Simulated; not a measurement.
# Fe2W2O8, PBE +U: a self-consistent calculation at fixed positions

Program: an electronic-structure code (development build), plane waves with its own PAW datasets. The cell matches entry 9008124 of the Crystallography Open Database, at 1.034 times its volume per atom.

## Input

Lengths are in Å, energies in eV and positions fractional. Keys for the starting density, mixing and convergence are left out.

```yaml
crystal:
  lattice:
    - [4.78366587, 0.0, 0.0]
    - [0.0, 5.76770538, 0.0]
    - [0.0, 0.0, 5.00818465]
  atoms:
    - { symbol: Fe, position: [0.5, 0.6744, 0.25], spin: 4.0 }
    - { symbol: Fe, position: [0.5, 0.3256, 0.75], spin: -4.0 }
    - { symbol: W, position: [0.0, 0.1799, 0.25], spin: 1.0 }
    - { symbol: W, position: [0.0, 0.8201, 0.75], spin: -1.0 }
    - { symbol: O, position: [0.2159, 0.105, 0.566] }
    - { symbol: O, position: [0.7841, 0.105, 0.934] }
    - { symbol: O, position: [0.7841, 0.895, 0.434] }
    - { symbol: O, position: [0.2159, 0.895, 0.066] }
    - { symbol: O, position: [0.2538, 0.3744, 0.1096] }
    - { symbol: O, position: [0.7462, 0.3744, 0.3904] }
    - { symbol: O, position: [0.7462, 0.6256, 0.8904] }
    - { symbol: O, position: [0.2538, 0.6256, 0.6096] }
kpoints:
  mp_grid: { grid: [4, 3, 4], shift: [0.5, 0.0, 0.5] }
magnetization:
  spin_polarized: true
scf:
  occupations: { method: fermi_dirac }
hamiltonian:
  pseudopotentials: { kind: paw }
  xc: pbe
  hubbard:
    projectors: all-electron-ortho-atomic
    sites: [{ species: Fe, l: d, u_eff: 4.71 }]
basis:
  ecutwfc: 420
```

## Result

- Free energy: -34269.6082 eV per cell, -2855.8007 eV per atom (its zero depends on the PAW datasets)
- Energy extrapolated to zero smearing: -34269.6082 eV per cell
- Valence electrons: 108
- k-points at the start of the run: 16
- Spin: collinear
- Total spin moment of the cell: about 0.0 μB

Electrons near each atom are the smooth valence density's integral over a sphere (radii in Å: Fe 1.40, W 1.40, O 0.95). The spheres may overlap, only waves up to 11 Å⁻¹ are summed, and the values aren't ionic charges. The spin moments are the program's own, from other spheres that don't overlap.

| Atom | Electrons | Spin moment, μB |
|---|---|---|
| Fe 1 | 15.23 | 3.43 |
| Fe 2 | 15.23 | -3.43 |
| W 3 | 13.50 | -0.01 |
| W 4 | 13.50 | 0.01 |
| O 5 | 5.77 | -0.01 |
| O 6 | 5.77 | -0.01 |
| O 7 | 5.77 | 0.01 |
| O 8 | 5.77 | 0.01 |
| O 9 | 5.78 | 0.00 |
| O 10 | 5.78 | 0.00 |
| O 11 | 5.78 | 0.00 |
| O 12 | 5.78 | 0.00 |

Long-wave Fourier components of the smooth valence density, as the integral over the cell of the density times exp(-iG·r), in electrons:

| h k l | d, Å | Re | Im |
|---|---|---|---|
| 0 1 0 | 5.768 | -1.46 | 0.00 |
| 1 0 0 | 4.784 | -2.56 | 0.00 |
| 0 1 1 | 3.781 | 2.27 | 0.00 |
| 0 1 -1 | 3.781 | -2.27 | 0.00 |
| 1 1 0 | 3.682 | 22.3 | 0.00 |
| 1 -1 0 | 3.682 | 22.3 | 0.00 |
| 1 1 1 | 2.967 | -31.5 | 0.00 |
| 1 1 -1 | 2.967 | 31.4 | 0.00 |
| 1 -1 1 | 2.967 | 31.5 | 0.00 |
| 1 -1 -1 | 2.967 | -31.4 | 0.00 |
| 0 2 0 | 2.884 | -17.3 | 0.00 |
| 0 0 2 | 2.504 | -18.0 | 0.00 |
| 0 2 1 | 2.499 | -9.15 | 0.00 |
| 0 2 -1 | 2.499 | 9.15 | 0.00 |

This state isn't known to be the ground state.
